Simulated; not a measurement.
# N2SiSe6, PBE0: a self-consistent calculation at fixed positions

Program: an electronic-structure code (development build), plane waves with its own PAW datasets. The cell is a known structure type with other elements put in, at an estimated volume. It was generated, and needn't be a real material.

## Input

Lengths are in Å, energies in eV and positions fractional. Keys for the starting density, mixing and convergence are left out.

```yaml
crystal:
  lattice:
    - [3.643064, 6.309971, 0.0]
    - [-3.643064, 6.309971, 0.0]
    - [0.0, 0.0, 6.041541]
  atoms:
    - { symbol: "N", position: [0.33333, 0.33334, 0.33] }
    - { symbol: "N", position: [0.66667, 0.66666, 0.67] }
    - { symbol: Si, position: [0.0, 0.0, 0.0] }
    - { symbol: Se, position: [0.139, 0.722, 0.799] }
    - { symbol: Se, position: [0.139, 0.139, 0.799] }
    - { symbol: Se, position: [0.722, 0.139, 0.799] }
    - { symbol: Se, position: [0.861, 0.278, 0.201] }
    - { symbol: Se, position: [0.278, 0.861, 0.201] }
    - { symbol: Se, position: [0.861, 0.861, 0.201] }
kpoints:
  mp_grid: { grid: [2, 2, 2], shift: [0, 0, 0] }
magnetization:
  spin_polarized: false
scf:
  occupations: { method: fermi_dirac, width: 0.0629 }
hamiltonian:
  pseudopotentials: { kind: paw }
  xc: pbe0
basis:
  ecutwfc: 420
```

## Result

The hybrid ran on the mesh above. Its free energy and density were then corrected to a 3×3×3 mesh, by adding the change that a PBE run showed between the two meshes.

- Free energy: -34201.9803 eV per cell, -3800.2200 eV per atom (its zero depends on the PAW datasets)
- Valence electrons: 110
- k-points at the start of the run: 4
- Spin: not polarised

Electrons near each atom are the smooth valence density's integral over a sphere (radii in Å: N 1.02, Si 1.40, Se 1.40). The spheres may overlap, only waves up to 11 Å⁻¹ are summed, and the values aren't ionic charges.

| Atom | Electrons |
|---|---|
| N 1 | 4.02 |
| N 2 | 4.02 |
| Si 3 | 5.54 |
| Se 4 | 14.88 |
| Se 5 | 14.88 |
| Se 6 | 14.88 |
| Se 7 | 14.88 |
| Se 8 | 14.88 |
| Se 9 | 14.88 |

Long-wave Fourier components of the smooth valence density, as its integral over the cell times exp(-iG·r), in electrons:

| h k l | d, Å | Re | Im |
|---|---|---|---|
| 0 1 0 | 6.310 | 30.4 | 0.00 |
| 1 0 0 | 6.310 | 30.4 | 0.00 |
| 1 1 0 | 6.310 | 30.4 | 0.00 |
| 0 0 1 | 6.042 | 24.5 | 0.00 |
| 0 1 1 | 4.364 | 20.3 | 0.00 |
| 0 1 -1 | 4.364 | 5.65 | 0.00 |
| 1 0 1 | 4.364 | 20.3 | 0.00 |
| 1 0 -1 | 4.364 | 5.65 | 0.00 |
| 1 1 1 | 4.364 | 5.65 | 0.00 |
| 1 1 -1 | 4.364 | 20.3 | 0.00 |
| 1 2 0 | 3.643 | -8.75 | 0.00 |
| 2 1 0 | 3.643 | -8.75 | 0.00 |
| 1 -1 0 | 3.643 | -8.75 | 0.00 |
| 0 2 0 | 3.155 | -30.4 | 0.00 |

This state isn't known to be the ground state.
